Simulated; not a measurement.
# PLiS4Zn, RPBE: a self-consistent calculation at fixed positions

Program: an electronic-structure code (development build), plane waves with its own PAW datasets. The cell is disordered. It was generated, and needn't be a real material.

## Input

Lengths are in Å, energies in eV and positions fractional. Keys for the starting density, mixing and convergence are left out.

```yaml
crystal:
  lattice:
    - [5.660386, 0.389412, 0.08958]
    - [-0.118671, 5.471284, -0.263114]
    - [0.469753, 0.295541, 4.987236]
  atoms:
    - { symbol: P, position: [0.215196, 0.911357, 0.316501] }
    - { symbol: Li, position: [0.352353, 0.396352, 0.459249] }
    - { symbol: S, position: [0.785757, 0.683405, 0.342203] }
    - { symbol: S, position: [0.063739, 0.347316, 0.022316] }
    - { symbol: S, position: [0.820549, 0.240424, 0.599339] }
    - { symbol: S, position: [0.034919, 0.85151, 0.841002] }
    - { symbol: Zn, position: [0.537566, 0.709412, 0.875688] }
kpoints:
  mp_grid: { grid: [3, 4, 4], shift: [0.0, 0.0, 0.5] }
magnetization:
  spin_polarized: false
scf:
  occupations: { method: fermi_dirac }
  lower_state_search: "off"
hamiltonian:
  pseudopotentials: { kind: paw }
  xc: rpbe
basis:
  ecutwfc: 420
```

## Result

- Free energy: -7907.0271 eV per cell, -1129.5753 eV per atom (its zero depends on the PAW datasets)
- Energy extrapolated to zero smearing: -7906.9514 eV per cell
- Valence electrons: 44
- k-points at the start of the run: 24
- Spin: not polarised

Electrons near each atom are the smooth valence density's integral over a sphere (radii in Å: P 1.39, Li 1.40, S 1.32, Zn 1.40). The spheres may overlap, only waves up to 11 Å⁻¹ are summed, and the values aren't ionic charges.

| Atom | Electrons |
|---|---|
| P 1 | 3.91 |
| Li 2 | 2.35 |
| S 3 | 4.96 |
| S 4 | 4.94 |
| S 5 | 4.95 |
| S 6 | 4.98 |
| Zn 7 | 10.75 |

Long-wave Fourier components of the smooth valence density, as the integral over the cell of the density times exp(-iG·r), in electrons:

| h k l | d, Å | Re | Im |
|---|---|---|---|
| 1 0 0 | 5.632 | 1.12 | 3.00 |
| 0 1 0 | 5.473 | -3.02 | 10.1 |
| 0 0 1 | 4.986 | 4.46 | 5.53 |
| 1 1 0 | 4.017 | 1.50 | -11.1 |
| 1 0 1 | 3.962 | -4.87 | -6.29 |
| 1 -1 0 | 3.839 | 5.88 | 6.33 |
| 0 1 1 | 3.693 | -4.75 | 6.85 |
| 0 1 -1 | 3.679 | 2.25 | 6.60 |
| 1 0 -1 | 3.540 | 0.36 | 2.02 |
| 1 1 1 | 3.264 | 1.32 | -1.69 |
| 1 -1 1 | 3.157 | -4.15 | 7.43 |
| 1 1 -1 | 3.008 | -5.71 | -11.0 |
| 1 -1 -1 | 2.938 | 7.98 | 5.50 |
| 2 0 0 | 2.816 | 5.46 | -2.51 |

This state isn't known to be the ground state.
